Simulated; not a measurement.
# Tl4Hf2S6, LDA: a self-consistent calculation at fixed positions

Program: an electronic-structure code (development build), plane waves with its own PAW datasets. The cell is a known structure type with other elements put in, at an estimated volume. It was generated, and needn't be a real material.

## Input

Lengths are in Å, energies in eV and positions fractional. Keys for the starting density, mixing and convergence are left out.

```yaml
crystal:
  lattice:
    - [7.98506, 0.0, 0.0]
    - [0.0, 3.8006, 0.0]
    - [-1.346005, 0.0, 10.314352]
  atoms:
    - { symbol: Tl, position: [0.06445, 0.25, 0.65805] }
    - { symbol: Tl, position: [0.93555, 0.75, 0.34195] }
    - { symbol: Tl, position: [0.74973, 0.25, 0.00293] }
    - { symbol: Tl, position: [0.25027, 0.75, 0.99707] }
    - { symbol: Hf, position: [0.4096, 0.25, 0.33423] }
    - { symbol: Hf, position: [0.5904, 0.75, 0.66577] }
    - { symbol: S, position: [0.13036, 0.25, 0.19044] }
    - { symbol: S, position: [0.86964, 0.75, 0.80956] }
    - { symbol: S, position: [0.45271, 0.25, 0.78917] }
    - { symbol: S, position: [0.54729, 0.75, 0.21083] }
    - { symbol: S, position: [0.69076, 0.25, 0.51355] }
    - { symbol: S, position: [0.30924, 0.75, 0.48645] }
kpoints:
  mp_grid: { grid: [3, 5, 2], shift: [0.0, 0.5, 0.0] }
magnetization:
  spin_polarized: false
scf:
  occupations: { method: fermi_dirac }
  lower_state_search: "off"
hamiltonian:
  pseudopotentials: { kind: paw }
  xc: lda
basis:
  ecutwfc: 420
```

## Result

- Free energy: -80768.3781 eV per cell, -6730.6982 eV per atom (its zero depends on the PAW datasets)
- Energy extrapolated to zero smearing: -80768.3774 eV per cell
- Valence electrons: 140
- k-points at the start of the run: 12
- Spin: not polarised

Electrons near each atom are the smooth valence density's integral over a sphere (radii in Å: Tl 1.40, Hf 1.40, S 1.32). The spheres may overlap, only waves up to 11 Å⁻¹ are summed, and the values aren't ionic charges.

| Atom | Electrons |
|---|---|
| Tl 1 | 11.16 |
| Tl 2 | 11.16 |
| Tl 3 | 11.17 |
| Tl 4 | 11.17 |
| Hf 5 | 23.82 |
| Hf 6 | 23.82 |
| S 7 | 5.25 |
| S 8 | 5.25 |
| S 9 | 5.27 |
| S 10 | 5.27 |
| S 11 | 5.32 |
| S 12 | 5.32 |

Long-wave Fourier components of the smooth valence density, as its integral over the cell times exp(-iG·r), in electrons:

| h k l | d, Å | Re | Im |
|---|---|---|---|
| 0 0 1 | 10.314 | -18.4 | 0.00 |
| 1 0 0 | 7.918 | -26.2 | 0.00 |
| 1 0 -1 | 6.714 | 31.6 | 0.00 |
| 1 0 1 | 5.921 | -6.10 | 0.00 |
| 0 0 2 | 5.157 | -15.4 | 0.00 |
| 1 0 -2 | 4.602 | -1.69 | 0.00 |
| 1 0 2 | 4.086 | 21.7 | 0.00 |
| 2 0 0 | 3.959 | 11.5 | 0.00 |
| 2 0 -1 | 3.867 | -56.4 | 0.00 |
| 0 1 1 | 3.566 | -18.8 | 0.00 |
| 0 1 -1 | 3.566 | 18.8 | 0.00 |
| 2 0 1 | 3.546 | 5.80 | 0.00 |
| 0 0 3 | 3.438 | 52.2 | 0.00 |
| 1 1 0 | 3.426 | -11.2 | 0.00 |

This state isn't known to be the ground state.
